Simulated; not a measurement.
# Cl2K2Au8, PBE: a self-consistent calculation at fixed positions

Program: an electronic-structure code (development build), plane waves with its own PAW datasets. The cell is disordered. It was generated, and needn't be a real material.

## Input

Lengths are in Å, energies in eV and positions fractional. Keys for the starting density, mixing and convergence are left out.

```yaml
crystal:
  lattice:
    - [8.212151, -0.567196, 0.367291]
    - [-0.192779, 5.489968, 1.414652]
    - [-0.570418, -0.507344, 6.272574]
  atoms:
    - { symbol: Cl, position: [0.996087, 0.023326, 0.14089] }
    - { symbol: Cl, position: [0.604667, 0.554304, 0.516077] }
    - { symbol: K, position: [0.438895, 0.08342, 0.717023] }
    - { symbol: K, position: [0.027274, 0.819445, 0.64532] }
    - { symbol: Au, position: [0.854406, 0.308213, 0.587379] }
    - { symbol: Au, position: [0.003015, 0.561291, 0.214862] }
    - { symbol: Au, position: [0.184244, 0.365209, 0.932037] }
    - { symbol: Au, position: [0.737793, 0.829004, 0.974484] }
    - { symbol: Au, position: [0.745817, 0.336183, 0.99319] }
    - { symbol: Au, position: [0.679955, 0.992259, 0.355218] }
    - { symbol: Au, position: [0.463578, 0.536205, 0.14539] }
    - { symbol: Au, position: [0.352281, 0.029835, 0.219724] }
kpoints:
  mp_grid: { grid: [3, 3, 3], shift: [0.0, 0.5, 0.5] }
magnetization:
  spin_polarized: false
scf:
  occupations: { method: fermi_dirac }
  lower_state_search: "off"
hamiltonian:
  pseudopotentials: { kind: paw }
  xc: pbe
basis:
  ecutwfc: 420
```

## Result

- Free energy: -110427.9457 eV per cell, -9202.3288 eV per atom (its zero depends on the PAW datasets)
- Energy extrapolated to zero smearing: -110427.8722 eV per cell
- Valence electrons: 184
- k-points at the start of the run: 14
- Spin: not polarised

Electrons near each atom are the smooth valence density's integral over a sphere (radii in Å: Cl 1.28, K 1.40, Au 1.40). The spheres may overlap, only waves up to 11 Å⁻¹ are summed, and the values aren't ionic charges.

| Atom | Electrons |
|---|---|
| Cl 1 | 6.23 |
| Cl 2 | 6.23 |
| K 3 | 7.88 |
| K 4 | 7.87 |
| Au 5 | 17.78 |
| Au 6 | 17.74 |
| Au 7 | 17.76 |
| Au 8 | 17.80 |
| Au 9 | 17.78 |
| Au 10 | 17.78 |
| Au 11 | 17.69 |
| Au 12 | 17.71 |

Long-wave Fourier components of the smooth valence density, as its integral over the cell times exp(-iG·r), in electrons:

| h k l | d, Å | Re | Im |
|---|---|---|---|
| 1 0 0 | 8.204 | 0.14 | 30.3 |
| 0 0 1 | 6.222 | 32.9 | -31.0 |
| 0 1 0 | 5.567 | -6.56 | -15.6 |
| 1 0 -1 | 5.019 | 1.94 | -21.3 |
| 1 0 1 | 4.898 | -7.70 | 5.30 |
| 1 -1 0 | 4.797 | -13.9 | 7.73 |
| 0 1 1 | 4.551 | -4.37 | -4.84 |
| 1 1 0 | 4.438 | -19.1 | 1.03 |
| 1 -1 -1 | 4.136 | 23.2 | 2.54 |
| 2 0 0 | 4.102 | -11.5 | 6.85 |
| 1 1 1 | 3.841 | -6.66 | 12.2 |
| 0 1 -1 | 3.837 | -30.7 | 3.01 |
| 1 -1 1 | 3.533 | 20.2 | 10.9 |
| 2 0 -1 | 3.465 | -23.7 | 8.94 |

This state isn't known to be the ground state.
